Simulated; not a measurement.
# F6AgSn, r2SCAN: a self-consistent calculation at fixed positions

Program: an electronic-structure code (development build), plane waves with its own PAW datasets. The cell is strained, with displaced atoms. It was generated, and needn't be a real material.

## Input

Lengths are in Å, energies in eV and positions fractional. Keys for the starting density, mixing and convergence are left out.

```yaml
crystal:
  lattice:
    - [5.170096, 0.215955, 0.048977]
    - [-2.321512, 4.430263, -0.009066]
    - [0.000694, -2.686064, 4.702021]
  atoms:
    - { symbol: F, position: [0.242548, 0.835014, 0.729793] }
    - { symbol: F, position: [0.737976, 0.136387, 0.261889] }
    - { symbol: F, position: [0.582519, 0.452928, 0.726651] }
    - { symbol: F, position: [0.424656, 0.568208, 0.279979] }
    - { symbol: F, position: [0.869008, 0.131813, 0.744696] }
    - { symbol: F, position: [0.128875, 0.871161, 0.258356] }
    - { symbol: Ag, position: [0.015811, 0.01373, 0.008173] }
    - { symbol: Sn, position: [0.508062, 0.998356, 0.497305] }
kpoints:
  mp_grid: { grid: [4, 5, 4], shift: [0.0, 0.0, 0.5] }
magnetization:
  spin_polarized: false
scf:
  occupations: { method: fermi_dirac, width: 0.0103 }
  lower_state_search: "off"
hamiltonian:
  pseudopotentials: { kind: paw }
  xc: r2scan
basis:
  ecutwfc: 500
```

## Result

- Free energy: -18500.0456 eV per cell, -2312.5057 eV per atom (its zero depends on the PAW datasets)
- Energy extrapolated to zero smearing: -18500.0442 eV per cell
- Valence electrons: 75
- k-points at the start of the run: 40
- Spin: not polarised

Electrons near each atom are the smooth valence density's integral over a sphere (radii in Å: F 0.96, Ag 1.40, Sn 1.40). The spheres may overlap, only waves up to 11 Å⁻¹ are summed, and the values aren't ionic charges.

| Atom | Electrons |
|---|---|
| F 1 | 6.75 |
| F 2 | 6.80 |
| F 3 | 6.77 |
| F 4 | 6.86 |
| F 5 | 6.79 |
| F 6 | 6.78 |
| Ag 7 | 18.16 |
| Sn 8 | 13.39 |

Long-wave Fourier components of the smooth valence density, as its integral over the cell times exp(-iG·r), in electrons:

| h k l | d, Å | Re | Im |
|---|---|---|---|
| 0 0 1 | 4.710 | 1.14 | -0.93 |
| 1 0 0 | 4.535 | 2.34 | -0.70 |
| 0 1 -1 | 4.210 | 2.50 | 0.27 |
| 1 -1 0 | 4.108 | 2.25 | 1.02 |
| 0 1 0 | 3.934 | 28.0 | 0.17 |
| 1 0 -1 | 3.764 | 27.4 | -1.61 |
| 1 -1 1 | 3.671 | 26.8 | -1.22 |
| 1 0 1 | 2.925 | 19.0 | -0.99 |
| 1 -1 -1 | 2.727 | 15.5 | -0.17 |
| 1 1 -1 | 2.713 | 8.44 | -2.64 |
| 0 1 -2 | 2.688 | 15.3 | -0.57 |
| 2 -1 0 | 2.572 | 2.70 | -2.47 |
| 1 -2 1 | 2.494 | 1.09 | -0.78 |
| 0 1 1 | 2.477 | 7.19 | -3.18 |

This state isn't known to be the ground state.
